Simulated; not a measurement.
# Si4Hf2, a composed functional: a self-consistent calculation at fixed positions

Program: an electronic-structure code (development build), plane waves with its own PAW datasets. The cell is strained, with displaced atoms. It was generated, and needn't be a real material.

## Input

Lengths are in Å, energies in eV and positions fractional. Keys for the starting density, mixing and convergence are left out.

```yaml
crystal:
  lattice:
    - [3.550962, 0.034225, 0.023146]
    - [1.707581, -7.214058, -0.02894]
    - [-0.022951, -0.020248, -3.522002]
  atoms:
    - { symbol: Si, position: [0.522126, 0.087582, 0.795117] }
    - { symbol: Si, position: [0.564236, 0.872151, 0.243236] }
    - { symbol: Hf, position: [0.032787, 0.796184, 0.783057] }
    - { symbol: Hf, position: [0.859094, 0.247601, 0.215513] }
    - { symbol: Si, position: [0.713323, 0.46849, 0.744341] }
    - { symbol: Si, position: [0.318995, 0.467974, 0.205181] }
kpoints:
  mp_grid: { grid: [3, 2, 3], shift: [0, 0, 0] }
magnetization:
  spin_polarized: false
scf:
  occupations: { method: gaussian, width: 0.2336 }
hamiltonian:
  pseudopotentials: { kind: paw }
  xc: { preset: r2scan0, exx: 0.253 }
basis:
  ecutwfc: 500
```

## Result

The hybrid ran on the mesh above. Its free energy and density were then corrected to a 5×3×5 mesh, by adding the change that an r2SCAN run showed between the two meshes.

- Free energy: -34011.2380 eV per cell, -5668.5397 eV per atom (its zero depends on the PAW datasets)
- Valence electrons: 68
- k-points at the start of the run: 10
- Spin: not polarised

Electrons near each atom are the smooth valence density's integral over a sphere (radii in Å: Si 1.40, Hf 1.40). The spheres may overlap, only waves up to 11 Å⁻¹ are summed, and the values aren't ionic charges.

| Atom | Electrons |
|---|---|
| Si 1 | 3.96 |
| Si 2 | 4.01 |
| Hf 3 | 24.40 |
| Hf 4 | 24.82 |
| Si 5 | 4.12 |
| Si 6 | 4.19 |

Long-wave Fourier components of the smooth valence density, as its integral over the cell times exp(-iG·r), in electrons:

| h k l | d, Å | Re | Im |
|---|---|---|---|
| 0 1 0 | 7.230 | 5.85 | -1.68 |
| 0 2 0 | 3.615 | -32.0 | 11.7 |
| 0 0 1 | 3.522 | 9.16 | -0.07 |
| 1 0 0 | 3.463 | 26.6 | 12.0 |
| 1 1 0 | 3.433 | 22.3 | 5.40 |
| 0 1 1 | 3.180 | -31.9 | 4.41 |
| 0 1 -1 | 3.152 | 34.1 | -5.50 |
| 1 -1 0 | 2.885 | -12.1 | -5.64 |
| 1 2 0 | 2.833 | -23.4 | -1.59 |
| 0 2 1 | 2.537 | -13.2 | 4.35 |
| 0 2 -1 | 2.509 | 1.86 | -1.15 |
| 1 0 -1 | 2.488 | -8.79 | -3.34 |
| 1 1 -1 | 2.470 | 25.5 | 5.33 |
| 1 0 1 | 2.451 | 18.2 | 6.88 |

This state isn't known to be the ground state.
